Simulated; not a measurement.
# HoAg2, r2SCAN: a self-consistent calculation at fixed positions

Program: an electronic-structure code (development build), plane waves with its own PAW datasets. The cell is a crystal's, with a point defect. It was generated, and needn't be a real material.

## Input

Lengths are in Å, energies in eV and positions fractional. Keys for the starting density, mixing and convergence are left out.

```yaml
crystal:
  lattice:
    - [6.878434, -0.018525, 0.123837]
    - [-0.009262, 3.525052, -0.009268]
    - [0.061919, -0.009268, 3.611658]
  atoms:
    - { symbol: Ho, position: [0.746787, 0.496841, 0.494413] }
    - { symbol: Ag, position: [0.989626, 0.018151, 0.99319] }
    - { symbol: Ag, position: [0.504474, 0.973506, 0.99311] }
kpoints:
  mp_grid: { grid: [3, 5, 5], shift: [0.5, 0.5, 0.5] }
magnetization:
  spin_polarized: false
scf:
  occupations: { method: fermi_dirac }
  lower_state_search: standard
hamiltonian:
  pseudopotentials: { kind: paw }
  xc: r2scan
basis:
  ecutwfc: 500
```

## Result

- Free energy: -26535.3338 eV per cell, -8845.1113 eV per atom (its zero depends on the PAW datasets)
- Energy extrapolated to zero smearing: -26535.1273 eV per cell
- Valence electrons: 59
- k-points at the start of the run: 38
- Spin: not polarised

Electrons near each atom are the smooth valence density's integral over a sphere (radii in Å: Ho 1.40, Ag 1.40). The spheres may overlap, only waves up to 11 Å⁻¹ are summed, and the values aren't ionic charges.

| Atom | Electrons |
|---|---|
| Ho 1 | 18.92 |
| Ag 2 | 18.04 |
| Ag 3 | 18.04 |

Long-wave Fourier components of the smooth valence density, as its integral over the cell times exp(-iG·r), in electrons:

| h k l | d, Å | Re | Im |
|---|---|---|---|
| 1 0 0 | 6.875 | -0.41 | 20.5 |
| 0 0 1 | 3.610 | 13.3 | 0.69 |
| 0 1 0 | 3.525 | 12.9 | 0.43 |
| 2 0 0 | 3.438 | 12.7 | 0.42 |
| 1 0 1 | 3.243 | 0.70 | -12.8 |
| 1 0 -1 | 3.151 | -0.17 | -12.6 |
| 1 -1 0 | 3.143 | 0.04 | -8.95 |
| 1 1 0 | 3.130 | 0.66 | -16.2 |
| 2 0 1 | 2.534 | 33.8 | 2.66 |
| 0 1 -1 | 2.528 | 33.6 | -0.55 |
| 0 1 1 | 2.516 | 33.4 | 2.15 |
| 2 -1 0 | 2.467 | 32.5 | 0.47 |
| 2 1 0 | 2.455 | 32.9 | 2.05 |
| 2 0 -1 | 2.447 | 32.8 | -0.07 |

This state isn't known to be the ground state.
